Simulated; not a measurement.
# S4GaInPb, revPBE: a self-consistent calculation at fixed positions

Program: an electronic-structure code (development build), plane waves with its own PAW datasets. The cell is a known structure type with other elements put in, at an estimated volume. It was generated, and needn't be a real material.

## Input

Lengths are in Å, energies in eV and positions fractional. Keys for the starting density, mixing and convergence are left out.

```yaml
crystal:
  lattice:
    - [4.005044, 0.0, 0.0]
    - [-2.002522, 3.46847, 0.0]
    - [0.0, 0.0, 13.017671]
  atoms:
    - { symbol: S, position: [0.0, 0.0, 0.342] }
    - { symbol: S, position: [0.3333, 0.6667, 0.102] }
    - { symbol: Ga, position: [0.3333, 0.6667, 0.286] }
    - { symbol: In, position: [0.3333, 0.6667, 0.804] }
    - { symbol: Pb, position: [0.0, 0.0, 0.537] }
    - { symbol: S, position: [0.6667, 0.3333, 0.923] }
    - { symbol: S, position: [0.3333, 0.6667, 0.611] }
kpoints:
  mp_grid: { grid: [5, 5, 2], shift: [0.0, 0.0, 0.0] }
magnetization:
  spin_polarized: false
scf:
  occupations: { method: fermi_dirac, width: 0.0412 }
  lower_state_search: "off"
hamiltonian:
  pseudopotentials: { kind: paw }
  xc: revpbe
basis:
  ecutwfc: 420
```

## Result

- Free energy: -24925.0587 eV per cell, -3560.7227 eV per atom (its zero depends on the PAW datasets)
- Energy extrapolated to zero smearing: -24925.0393 eV per cell
- Valence electrons: 64
- k-points at the start of the run: 18
- Spin: not polarised

Electrons near each atom are the smooth valence density's integral over a sphere (radii in Å: S 1.32, Ga 1.40, In 1.40, Pb 1.40). The spheres may overlap, only waves up to 11 Å⁻¹ are summed, and the values aren't ionic charges.

| Atom | Electrons |
|---|---|
| S 1 | 5.44 |
| S 2 | 4.99 |
| Ga 3 | 11.94 |
| In 4 | 11.29 |
| Pb 5 | 12.25 |
| S 6 | 5.02 |
| S 7 | 5.56 |

Long-wave Fourier components of the smooth valence density, as its integral over the cell times exp(-iG·r), in electrons:

| h k l | d, Å | Re | Im |
|---|---|---|---|
| 0 0 1 | 13.018 | -9.44 | 0.63 |
| 0 0 2 | 6.509 | -5.44 | 5.60 |
| 0 0 3 | 4.339 | -4.33 | 12.6 |
| 1 0 0 | 3.469 | -2.01 | -18.5 |
| 0 1 0 | 3.469 | -2.01 | 18.5 |
| 1 -1 0 | 3.469 | -2.03 | 18.5 |
| 1 0 1 | 3.352 | -13.9 | 1.03 |
| 1 0 -1 | 3.352 | -9.01 | 2.64 |
| 0 1 1 | 3.352 | -9.01 | -2.64 |
| 0 1 -1 | 3.352 | -13.9 | -1.03 |
| 1 -1 1 | 3.352 | -9.01 | -2.64 |
| 1 -1 -1 | 3.352 | -13.9 | -1.03 |
| 0 0 4 | 3.254 | 3.62 | -23.8 |
| 1 0 2 | 3.061 | 12.7 | 8.72 |

This state isn't known to be the ground state.
